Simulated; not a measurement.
# O8W2Na4, a composed functional: a self-consistent calculation at fixed positions

Program: an electronic-structure code (development build), plane waves with its own PAW datasets. The cell matches entry 2240656 of the Crystallography Open Database, at 0.963 times its volume per atom.

## Input

Lengths are in Å, energies in eV and positions fractional. Keys for the starting density, mixing and convergence are left out.

```yaml
crystal:
  lattice:
    - [0.0, 4.50777713, 4.50777713]
    - [4.50777713, 0.0, 4.50777713]
    - [4.50777713, 4.50777713, 0.0]
  atoms:
    - { symbol: O, position: [0.26225, 0.26225, 0.26225] }
    - { symbol: O, position: [0.28674, 0.73775, 0.73775] }
    - { symbol: O, position: [0.26225, 0.26225, 0.71326] }
    - { symbol: O, position: [0.73775, 0.28674, 0.73775] }
    - { symbol: O, position: [0.71326, 0.26225, 0.26225] }
    - { symbol: O, position: [0.73775, 0.73775, 0.73775] }
    - { symbol: O, position: [0.26225, 0.71326, 0.26225] }
    - { symbol: O, position: [0.73775, 0.73775, 0.28674] }
    - { symbol: W, position: [0.375, 0.375, 0.375] }
    - { symbol: W, position: [0.625, 0.625, 0.625] }
    - { symbol: Na, position: [0.0, 0.0, 0.0] }
    - { symbol: Na, position: [0.5, 0.0, 0.0] }
    - { symbol: Na, position: [0.0, 0.0, 0.5] }
    - { symbol: Na, position: [0.0, 0.5, 0.0] }
kpoints:
  mp_grid: { grid: [4, 4, 4], shift: [0.0, 0.0, 0.0] }
magnetization:
  spin_polarized: false
scf:
  occupations: { method: gaussian, width: 0.0718 }
  lower_state_search: "off"
hamiltonian:
  pseudopotentials: { kind: paw }
  xc: { exchange: r2scan, correlation: pbe }
basis:
  ecutwfc: 500
```

## Result

- Free energy: -31305.7668 eV per cell, -2236.1262 eV per atom (its zero depends on the PAW datasets)
- Energy extrapolated to zero smearing: -31305.7668 eV per cell
- Valence electrons: 112
- k-points at the start of the run: 8
- Spin: not polarised

Electrons near each atom are the smooth valence density's integral over a sphere (radii in Å: O 0.95, W 1.40, Na 1.40). The spheres may overlap, only waves up to 11 Å⁻¹ are summed, and the values aren't ionic charges.

| Atom | Electrons |
|---|---|
| O 1 | 5.84 |
| O 2 | 5.84 |
| O 3 | 5.84 |
| O 4 | 5.84 |
| O 5 | 5.84 |
| O 6 | 5.84 |
| O 7 | 5.84 |
| O 8 | 5.84 |
| W 9 | 14.31 |
| W 10 | 14.31 |
| Na 11 | 8.42 |
| Na 12 | 8.42 |
| Na 13 | 8.42 |
| Na 14 | 8.42 |

Long-wave Fourier components of the smooth valence density, as its integral over the cell times exp(-iG·r), in electrons:

| h k l | d, Å | Re | Im |
|---|---|---|---|
| 0 0 1 | 5.205 | -4.48 | 0.00 |
| 0 1 0 | 5.205 | -4.48 | 0.00 |
| 1 0 0 | 5.205 | -4.48 | 0.00 |
| 1 1 1 | 5.205 | 4.48 | 0.00 |
| 1 2 1 | 3.188 | -15.9 | 0.00 |
| 2 1 1 | 3.188 | -15.9 | 0.00 |
| 0 1 -1 | 3.188 | 15.9 | 0.00 |
| 1 0 -1 | 3.188 | 15.9 | 0.00 |
| 1 1 2 | 3.188 | -15.9 | 0.00 |
| 1 -1 0 | 3.188 | 15.9 | 0.00 |
| 0 1 2 | 2.718 | 23.3 | 0.00 |
| 0 2 1 | 2.718 | 23.3 | 0.00 |
| 1 0 2 | 2.718 | 23.3 | 0.00 |
| 1 1 -1 | 2.718 | -23.3 | 0.00 |

This state isn't known to be the ground state.
